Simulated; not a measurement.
# B2Ru3Sm, BLYP +U with spin-orbit coupling: a self-consistent calculation at fixed positions

Program: an electronic-structure code (development build), plane waves with its own PAW datasets. The cell matches entry 1510820 of the Crystallography Open Database, at 0.998 times its volume per atom.

## Input

Lengths are in Å, energies in eV and positions fractional. Keys for the starting density, mixing and convergence are left out.

```yaml
crystal:
  lattice:
    - [5.531916, 0.0, 0.0]
    - [-2.765958, 4.790783, 0.0]
    - [0.0, 0.0, 2.994789]
  atoms:
    - { symbol: B, position: [0.3333, 0.6667, 0.0] }
    - { symbol: B, position: [0.6666, 0.3333, 0.0] }
    - { symbol: Ru, position: [0.5, 0.0, 0.5] }
    - { symbol: Ru, position: [0.5, 0.5, 0.5] }
    - { symbol: Ru, position: [0.0, 0.5, 0.5] }
    - { symbol: Sm, position: [0.0, 0.0, 0.0] }
kpoints:
  mp_grid: { grid: [4, 4, 6], shift: [0.0, 0.0, 0.5] }
magnetization:
  noncollinear: true
  spin_orbit: true
scf:
  occupations: { method: fermi_dirac }
hamiltonian:
  pseudopotentials: { kind: paw_fr }
  xc: blyp
  hubbard:
    projectors: all-electron-ortho-atomic
    sites: [{ species: Ru, l: d, u_eff: 4.72 }]
basis:
  ecutwfc: 420
```

## Result

- Free energy: -26253.8484 eV per cell, -4375.6414 eV per atom (its zero depends on the PAW datasets)
- Energy extrapolated to zero smearing: -26253.6513 eV per cell
- Valence electrons: 70
- k-points at the start of the run: 21
- Spin: spinor wavefunctions, with every site's spin moment under 0.01 μB

Electrons near each atom are the smooth valence density's integral over a sphere (radii in Å: B 1.15, Ru 1.40, Sm 1.40). The spheres may overlap, only waves up to 11 Å⁻¹ are summed, and the values aren't ionic charges.

| Atom | Electrons |
|---|---|
| B 1 | 3.14 |
| B 2 | 3.14 |
| Ru 3 | 15.61 |
| Ru 4 | 15.61 |
| Ru 5 | 15.61 |
| Sm 6 | 13.79 |

Eigenvalues of the Hubbard occupation matrices (spin and orbital together):

- Ru 3 4d: 0.58 0.58 0.68 0.68 0.75 0.75 0.80 0.80 0.88 0.88
- Ru 4 4d: 0.58 0.58 0.68 0.68 0.75 0.75 0.80 0.80 0.88 0.88
- Ru 5 4d: 0.58 0.58 0.68 0.68 0.75 0.75 0.80 0.80 0.88 0.88

Long-wave Fourier components of the smooth valence density, as its integral over the cell times exp(-iG·r), in electrons:

| h k l | d, Å | Re | Im |
|---|---|---|---|
| 0 1 0 | 4.791 | -3.11 | 0.00 |
| 1 0 0 | 4.791 | -3.11 | 0.00 |
| 1 -1 0 | 4.791 | -3.11 | 0.00 |
| 0 0 1 | 2.995 | -17.7 | 0.00 |
| 1 1 0 | 2.766 | 1.14 | 0.00 |
| 1 -2 0 | 2.766 | 1.14 | 0.00 |
| 2 -1 0 | 2.766 | 1.14 | 0.00 |
| 0 1 1 | 2.539 | 14.3 | 0.00 |
| 0 1 -1 | 2.539 | 14.3 | 0.00 |
| 1 0 1 | 2.539 | 14.3 | 0.00 |
| 1 0 -1 | 2.539 | 14.3 | 0.00 |
| 1 -1 1 | 2.539 | 14.3 | 0.00 |
| 1 -1 -1 | 2.539 | 14.3 | 0.00 |
| 0 2 0 | 2.395 | 28.5 | 0.00 |

A later search on this cell and these settings reached a lower state, so the state above isn't the ground state. An open f shell has many self-consistent states, and a run often ends in a higher one.
